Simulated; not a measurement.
# GdBi2O4Cl, r2SCAN +U: a self-consistent calculation at fixed positions

Program: an electronic-structure code (development build), plane waves with its own PAW datasets. The cell is a known structure type with other elements put in, then strained and with its atoms displaced. It was generated, and needn't be a real material.

## Input

Lengths are in Å, energies in eV and positions fractional. Keys for the starting density, mixing and convergence are left out.

```yaml
crystal:
  lattice:
    - [3.79941, 0.033537, 0.023089]
    - [0.033537, 3.728515, -0.021404]
    - [0.053104, -0.049228, 8.826368]
  atoms:
    - { symbol: Gd, position: [0.013344, 0.996686, 0.01128], spin: 7.0 }
    - { symbol: Bi, position: [0.505428, 0.505858, 0.711833] }
    - { symbol: Bi, position: [0.523948, 0.514295, 0.289185] }
    - { symbol: O, position: [0.494239, 0.977219, 0.831878] }
    - { symbol: O, position: [0.005142, 0.495681, 0.838433] }
    - { symbol: O, position: [0.497767, 0.010125, 0.170274] }
    - { symbol: O, position: [0.967141, 0.511376, 0.164621] }
    - { symbol: Cl, position: [0.988763, 0.003571, 0.515531] }
kpoints:
  mp_grid: { grid: [5, 5, 2], shift: [0.0, 0.0, 0.5] }
magnetization:
  spin_polarized: true
scf:
  occupations: { method: fermi_dirac }
hamiltonian:
  pseudopotentials: { kind: paw }
  xc: r2scan
  hubbard:
    projectors: all-electron-ortho-atomic
    sites: [{ species: Gd, l: f, u_eff: 5.95 }]
    double_counting: amf
basis:
  ecutwfc: 500
```

## Result

- Free energy: -37537.8468 eV per cell, -4692.2308 eV per atom (its zero depends on the PAW datasets)
- Energy extrapolated to zero smearing: -37537.8468 eV per cell
- Valence electrons: 79
- k-points at the start of the run: 25
- Spin: collinear
- Total spin moment of the cell: about 1.0 μB

Electrons near each atom are the smooth valence density's integral over a sphere (radii in Å: Gd 1.40, Bi 1.40, O 0.95, Cl 1.28). The spheres may overlap, only waves up to 11 Å⁻¹ are summed, and the values aren't ionic charges. The spin moments are the program's own, from other spheres that don't overlap.

| Atom | Electrons | Spin moment, μB |
|---|---|---|
| Gd 1 | 15.77 | 0.97 |
| Bi 2 | 12.88 | 0.00 |
| Bi 3 | 12.94 | 0.00 |
| O 4 | 5.80 | 0.00 |
| O 5 | 5.76 | 0.00 |
| O 6 | 5.82 | 0.00 |
| O 7 | 5.84 | 0.00 |
| Cl 8 | 6.25 | 0.00 |

Eigenvalues of the Hubbard occupation matrices (spin up; spin down):

- Gd 1 4f: 0.00 0.00 0.01 1.00 1.00 1.00 1.00; 0.01 0.01 0.01 0.03 1.00 1.00 1.00

Long-wave Fourier components of the smooth valence density, as its integral over the cell times exp(-iG·r), in electrons:

| h k l | d, Å | Re | Im |
|---|---|---|---|
| 0 0 1 | 8.825 | 15.2 | -0.54 |
| 0 0 2 | 4.413 | -11.0 | -2.56 |
| 1 0 0 | 3.799 | -2.23 | 1.66 |
| 0 1 0 | 3.728 | -2.16 | 1.96 |
| 1 0 1 | 3.505 | 14.2 | -1.80 |
| 1 0 -1 | 3.474 | 10.2 | -0.87 |
| 0 1 -1 | 3.448 | 11.5 | 0.87 |
| 0 1 1 | 3.420 | 11.5 | -0.11 |
| 0 0 3 | 2.942 | -0.98 | -0.82 |
| 1 0 2 | 2.897 | 27.7 | -4.05 |
| 0 1 -2 | 2.864 | 26.3 | 1.22 |
| 1 0 -2 | 2.862 | 26.2 | -0.03 |
| 0 1 2 | 2.832 | 24.7 | -3.07 |
| 1 1 0 | 2.685 | 9.25 | -3.66 |

This state isn't known to be the ground state.
